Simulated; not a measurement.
# NCH3, r2SCAN50: a self-consistent calculation at fixed positions

Program: an electronic-structure code (development build), plane waves with its own PAW datasets. The system is an isolated atom, molecule or cluster in a periodic box.

## Input

Lengths are in Å, energies in eV and positions fractional. Keys for the starting density, mixing and convergence are left out.

```yaml
crystal:
  lattice:
    - [9.908853, 0.0, 0.0]
    - [0.0, 9.154536, 0.0]
    - [0.0, 0.0, 7.515906]
  atoms:
    - { symbol: "N", position: [0.438488288, 0.467267777, 0.494537152] }
    - { symbol: C, position: [0.560215797, 0.490222326, 0.496371465] }
    - { symbol: H, position: [0.370451365, 0.552857216, 0.498840978] }
    - { symbol: H, position: [0.629548635, 0.400975909, 0.488397339] }
    - { symbol: H, position: [0.599397125, 0.599024091, 0.511602661] }
kpoints:
  mp_grid: { grid: [1, 1, 1], shift: [0, 0, 0] }
magnetization:
  spin_polarized: false
scf:
  occupations: { method: gaussian, width: 0.0143 }
hamiltonian:
  pseudopotentials: { kind: paw }
  xc: r2scan50
basis:
  ecutwfc: 500
```

## Result

- Free energy: -682.9803 eV per cell, -136.5961 eV per atom (its zero depends on the PAW datasets)
- Valence electrons: 12
- k-points at the start of the run: 1
- Spin: not polarised

Electrons near each atom are the smooth valence density's integral over a sphere (radii in Å: N 1.02, C 1.06, H 0.66). The spheres may overlap, only waves up to 11 Å⁻¹ are summed, and the values aren't ionic charges.

| Atom | Electrons |
|---|---|
| N 1 | 5.49 |
| C 2 | 4.96 |
| H 3 | 0.93 |
| H 4 | 0.91 |
| H 5 | 0.91 |

Long-wave Fourier components of the smooth valence density, as its integral over the cell times exp(-iG·r), in electrons:

| h k l | d, Å | Re | Im |
|---|---|---|---|
| 1 0 0 | 9.909 | -10.1 | 0.03 |
| 0 1 0 | 9.155 | -10.9 | -1.09 |
| 0 0 1 | 7.516 | -11.1 | -0.27 |
| 1 1 0 | 6.724 | 9.09 | 1.04 |
| 1 -1 0 | 6.724 | 9.37 | -0.85 |
| 1 0 1 | 5.988 | 9.32 | 0.21 |
| 1 0 -1 | 5.988 | 9.39 | -0.24 |
| 0 1 1 | 5.809 | 9.94 | 1.25 |
| 0 1 -1 | 5.809 | 10.2 | 0.75 |
| 1 1 1 | 5.011 | -8.30 | -1.20 |
| 1 1 -1 | 5.011 | -8.53 | -0.72 |
| 1 -1 1 | 5.011 | -8.71 | 0.59 |
| 1 -1 -1 | 5.011 | -8.60 | 0.95 |
| 2 0 0 | 4.954 | 5.75 | 0.14 |

This state isn't known to be the ground state.
